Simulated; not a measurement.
# Fe2Cl4, r2SCAN: a self-consistent calculation at fixed positions

Program: an electronic-structure code (development build), plane waves with its own PAW datasets. The cell matches entry 9015244 of the Crystallography Open Database, at 1.039 times its volume per atom.

## Input

Lengths are in Å, energies in eV and positions fractional. Keys for the starting density, mixing and convergence are left out.

```yaml
crystal:
  lattice:
    - [1.824719, 3.160507, 0.0]
    - [5.474157, -3.160507, 0.0]
    - [0.0, -2.107001, 5.920669]
  atoms:
    - { symbol: Fe, position: [0.0, 0.0, 0.0], spin: 4.0 }
    - { symbol: Fe, position: [0.5, 0.5, 0.0], spin: 4.0 }
    - { symbol: Cl, position: [0.38145, 0.20618, 0.7629] }
    - { symbol: Cl, position: [0.88145, 0.70618, 0.7629] }
    - { symbol: Cl, position: [0.11855, 0.29382, 0.2371] }
    - { symbol: Cl, position: [0.61855, 0.79382, 0.2371] }
kpoints:
  mp_grid: { grid: [5, 3, 3], shift: [0.5, 0.5, 0.5] }
magnetization:
  spin_polarized: true
scf:
  occupations: { method: fermi_dirac }
hamiltonian:
  pseudopotentials: { kind: paw }
  xc: r2scan
basis:
  ecutwfc: 500
```

## Result

- Free energy: -13312.1366 eV per cell, -2218.6894 eV per atom (its zero depends on the PAW datasets)
- Energy extrapolated to zero smearing: -13312.1288 eV per cell
- Valence electrons: 60
- k-points at the start of the run: 23 (the crystal's symmetry wasn't imposed)
- Spin: collinear
- Total spin moment of the cell: about 8.0 μB

Electrons near each atom are the smooth valence density's integral over a sphere (radii in Å: Fe 1.40, Cl 1.28). The spheres may overlap, only waves up to 11 Å⁻¹ are summed, and the values aren't ionic charges. The spin moments are the program's own, from other spheres that don't overlap.

| Atom | Electrons | Spin moment, μB |
|---|---|---|
| Fe 1 | 14.94 | 3.60 |
| Fe 2 | 14.94 | 3.60 |
| Cl 3 | 6.25 | 0.12 |
| Cl 4 | 6.25 | 0.12 |
| Cl 5 | 6.25 | 0.12 |
| Cl 6 | 6.25 | 0.12 |

Long-wave Fourier components of the smooth valence density, as its integral over the cell times exp(-iG·r), in electrons:

| h k l | d, Å | Re | Im |
|---|---|---|---|
| 0 0 1 | 5.921 | 30.4 | 0.00 |
| 1 0 0 | 3.488 | 0.04 | 0.00 |
| 1 0 -1 | 3.488 | -0.04 | 0.00 |
| 1 -1 -1 | 3.112 | 10.4 | 0.00 |
| 0 2 0 | 3.112 | 10.4 | 0.00 |
| 1 1 0 | 3.112 | 10.4 | 0.00 |
| 1 -1 0 | 2.978 | 28.6 | 0.00 |
| 0 2 1 | 2.978 | 28.6 | 0.00 |
| 1 1 -1 | 2.978 | 28.6 | 0.00 |
| 0 0 2 | 2.960 | 9.01 | 0.00 |
| 1 0 1 | 2.680 | 0.16 | 0.00 |
| 1 0 -2 | 2.680 | -0.16 | 0.00 |
| 0 2 -1 | 2.575 | 14.0 | 0.00 |
| 1 1 1 | 2.575 | 14.1 | 0.00 |

This state isn't known to be the ground state.
